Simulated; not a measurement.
# O4Cu2Ag2, r2SCAN +U: a self-consistent calculation at fixed positions

Program: an electronic-structure code (development build), plane waves with its own PAW datasets. The cell matches entry 1509290 of the Crystallography Open Database, at 1.038 times its volume per atom.

## Input

Lengths are in Å, energies in eV and positions fractional. Keys for the starting density, mixing and convergence are left out.

```yaml
crystal:
  lattice:
    - [5.93982383, 0.0, 0.0]
    - [0.0, 2.84166146, 0.0]
    - [-1.91245578, 0.0, 5.84908145]
  atoms:
    - { symbol: O, position: [0.2969, 0.504, 0.3561] }
    - { symbol: O, position: [0.7031, 0.004, 0.1439] }
    - { symbol: O, position: [0.7031, 0.496, 0.6439] }
    - { symbol: O, position: [0.2969, 0.996, 0.8561] }
    - { symbol: Cu, position: [0.5, 0.0, 0.5] }
    - { symbol: Cu, position: [0.5, 0.5, 0.0] }
    - { symbol: Ag, position: [0.0, 0.0, 0.0] }
    - { symbol: Ag, position: [0.0, 0.5, 0.5] }
kpoints:
  mp_grid: { grid: [3, 6, 3], shift: [0.5, 0.0, 0.0] }
magnetization:
  spin_polarized: true
scf:
  occupations: { method: fermi_dirac }
hamiltonian:
  pseudopotentials: { kind: paw }
  xc: r2scan
  hubbard:
    projectors: all-electron-ortho-atomic
    sites: [{ species: Cu, l: d, u_eff: 1.97 }]
basis:
  ecutwfc: 500
```

## Result

- Free energy: -30736.9946 eV per cell, -3842.1243 eV per atom (its zero depends on the PAW datasets)
- Energy extrapolated to zero smearing: -30736.9656 eV per cell
- Valence electrons: 100
- k-points at the start of the run: 20
- Spin: collinear, with every site's spin moment under 0.01 μB

Electrons near each atom are the smooth valence density's integral over a sphere (radii in Å: O 0.95, Cu 1.40, Ag 1.40). The spheres may overlap, only waves up to 11 Å⁻¹ are summed, and the values aren't ionic charges.

| Atom | Electrons |
|---|---|
| O 1 | 5.60 |
| O 2 | 5.60 |
| O 3 | 5.60 |
| O 4 | 5.60 |
| Cu 5 | 19.31 |
| Cu 6 | 19.31 |
| Ag 7 | 17.95 |
| Ag 8 | 17.95 |

Long-wave Fourier components of the smooth valence density, as its integral over the cell times exp(-iG·r), in electrons:

| h k l | d, Å | Re | Im |
|---|---|---|---|
| 1 0 0 | 5.646 | -7.72 | 0.00 |
| 1 0 -2 | 3.006 | -18.7 | 0.00 |
| 0 0 2 | 2.925 | 49.1 | 0.00 |
| 2 0 0 | 2.823 | 38.0 | 0.00 |
| 0 1 1 | 2.556 | 5.17 | 0.00 |
| 0 1 -1 | 2.556 | 5.17 | 0.00 |
| 1 1 0 | 2.538 | 0.38 | 0.00 |
| 1 -1 0 | 2.538 | -0.38 | 0.00 |
| 1 1 -1 | 2.457 | 33.4 | 0.00 |
| 1 -1 -1 | 2.457 | 33.4 | 0.00 |
| 2 0 -2 | 2.446 | 58.5 | 0.00 |
| 1 0 2 | 2.319 | 9.19 | 0.00 |
| 1 1 1 | 2.218 | 51.6 | 0.00 |
| 1 -1 1 | 2.218 | 51.6 | 0.00 |

This state isn't known to be the ground state.
